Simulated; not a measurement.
# Ba2O2Zn2S2, r2SCAN: a self-consistent calculation at fixed positions

Program: an electronic-structure code (development build), plane waves with its own PAW datasets. The cell is a crystal's, with a point defect. It was generated, and needn't be a real material.

## Input

Lengths are in Å, energies in eV and positions fractional. Keys for the starting density, mixing and convergence are left out.

```yaml
crystal:
  lattice:
    - [3.893602, -0.015725, -0.099889]
    - [1.97231, -6.479043, 0.063767]
    - [0.154237, 0.108235, -6.143045]
  atoms:
    - { symbol: Ba, position: [0.396201, 0.218904, 0.766425] }
    - { symbol: Ba, position: [0.658428, 0.80653, 0.272304] }
    - { symbol: O, position: [0.08512, 0.793455, 0.744652] }
    - { symbol: Zn, position: [0.909132, 0.22024, 0.239959] }
    - { symbol: S, position: [0.635308, 0.620684, 0.734352] }
    - { symbol: S, position: [0.290025, 0.385621, 0.223017] }
    - { symbol: Zn, position: [0.066119, 0.994927, 0.989263] }
    - { symbol: O, position: [0.029592, 0.034925, 0.495901] }
kpoints:
  mp_grid: { grid: [5, 3, 3], shift: [0.0, 0.0, 0.0] }
magnetization:
  spin_polarized: false
scf:
  occupations: { method: fermi_dirac }
  lower_state_search: "off"
hamiltonian:
  pseudopotentials: { kind: paw }
  xc: r2scan
basis:
  ecutwfc: 500
```

## Result

- Free energy: -21530.1284 eV per cell, -2691.2660 eV per atom (its zero depends on the PAW datasets)
- Energy extrapolated to zero smearing: -21530.1090 eV per cell
- Valence electrons: 68
- k-points at the start of the run: 23
- Spin: not polarised

Electrons near each atom are the smooth valence density's integral over a sphere (radii in Å: Ba 1.40, O 0.95, Zn 1.40, S 1.32). The spheres may overlap, only waves up to 11 Å⁻¹ are summed, and the values aren't ionic charges.

| Atom | Electrons |
|---|---|
| Ba 1 | 7.46 |
| Ba 2 | 7.40 |
| O 3 | 5.47 |
| Zn 4 | 12.08 |
| S 5 | 5.13 |
| S 6 | 5.55 |
| Zn 7 | 11.82 |
| O 8 | 5.60 |

Long-wave Fourier components of the smooth valence density, as the integral over the cell of the density times exp(-iG·r), in electrons:

| h k l | d, Å | Re | Im |
|---|---|---|---|
| 0 1 0 | 6.468 | 16.7 | -6.42 |
| 0 0 1 | 6.134 | 5.59 | -4.55 |
| 0 1 -1 | 4.532 | 13.7 | -0.80 |
| 0 1 1 | 4.374 | -5.32 | -2.14 |
| 1 1 0 | 3.735 | 13.4 | -7.07 |
| 1 0 0 | 3.716 | 16.1 | -1.91 |
| 1 0 1 | 3.264 | 11.5 | -8.96 |
| 1 1 1 | 3.246 | -3.16 | -0.91 |
| 0 2 0 | 3.234 | -4.97 | -1.33 |
| 1 1 -1 | 3.136 | 11.1 | -0.59 |
| 1 0 -1 | 3.098 | -3.75 | 1.49 |
| 0 0 2 | 3.067 | -11.6 | 0.11 |
| 0 2 -1 | 2.904 | 1.12 | -1.34 |
| 1 2 0 | 2.902 | 9.79 | -8.17 |

This state isn't known to be the ground state.
